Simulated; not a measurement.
# Sc3Sn3Ag3, a composed functional: a self-consistent calculation at fixed positions

Program: an electronic-structure code (development build), plane waves with its own PAW datasets. The cell is a crystal's, with a point defect. It was generated, and needn't be a real material.

## Input

Lengths are in Å, energies in eV and positions fractional. Keys for the starting density, mixing and convergence are left out.

```yaml
crystal:
  lattice:
    - [3.651417, 6.328136, -0.000619]
    - [-3.654175, 6.329729, 5.0e-06]
    - [-0.000382, -0.000217, 4.476553]
  atoms:
    - { symbol: Sc, position: [0.562963, 0.432919, 0.437557] }
    - { symbol: Sc, position: [0.424343, 0.019387, 0.533374] }
    - { symbol: Sn, position: [0.953243, 0.614806, 0.564506] }
    - { symbol: Ag, position: [0.245683, 0.749432, 0.0005] }
    - { symbol: Ag, position: [0.734704, 0.996906, 0.041282] }
    - { symbol: Ag, position: [0.992673, 0.234704, 0.02265] }
    - { symbol: Sn, position: [0.678062, 0.617822, 0.004713] }
    - { symbol: Sn, position: [0.351579, 0.338816, 0.948595] }
    - { symbol: Sc, position: [0.998518, 0.034834, 0.528182] }
kpoints:
  mp_grid: { grid: [3, 3, 4], shift: [0.0, 0.0, 0.0] }
magnetization:
  spin_polarized: false
scf:
  occupations: { method: fermi_dirac }
  lower_state_search: "off"
hamiltonian:
  pseudopotentials: { kind: paw }
  xc: { exchange: rpw86, correlation: pbe }
basis:
  ecutwfc: 420
```

## Result

- Free energy: -47597.3764 eV per cell, -5288.5974 eV per atom (its zero depends on the PAW datasets)
- Energy extrapolated to zero smearing: -47597.2661 eV per cell
- Valence electrons: 132
- k-points at the start of the run: 19
- Spin: not polarised

Electrons near each atom are the smooth valence density's integral over a sphere (radii in Å: Sc 1.40, Sn 1.40, Ag 1.40). The spheres may overlap, only waves up to 11 Å⁻¹ are summed, and the values aren't ionic charges.

| Atom | Electrons |
|---|---|
| Sc 1 | 9.53 |
| Sc 2 | 9.41 |
| Sn 3 | 12.19 |
| Ag 4 | 18.11 |
| Ag 5 | 18.10 |
| Ag 6 | 18.19 |
| Sn 7 | 12.46 |
| Sn 8 | 12.42 |
| Sc 9 | 9.56 |

Long-wave Fourier components of the smooth valence density, as the integral over the cell of the density times exp(-iG·r), in electrons:

| h k l | d, Å | Re | Im |
|---|---|---|---|
| 1 1 0 | 6.329 | 8.55 | 0.34 |
| 0 1 0 | 6.329 | 4.24 | -0.76 |
| 1 0 0 | 6.326 | 7.34 | 4.77 |
| 0 0 1 | 4.477 | 33.4 | 0.94 |
| 1 1 -1 | 3.655 | 11.7 | 6.95 |
| 0 1 1 | 3.655 | -0.31 | -3.95 |
| 1 1 1 | 3.655 | 7.45 | -7.77 |
| 1 0 -1 | 3.655 | -6.36 | -3.23 |
| 0 1 -1 | 3.655 | 4.25 | 1.35 |
| 1 2 0 | 3.654 | -1.85 | 11.8 |
| 1 0 1 | 3.654 | 7.85 | 2.24 |
| 2 1 0 | 3.653 | 3.93 | -24.4 |
| 1 -1 0 | 3.653 | 4.74 | 8.04 |
| 2 2 0 | 3.164 | -2.66 | -11.7 |

This state isn't known to be the ground state.
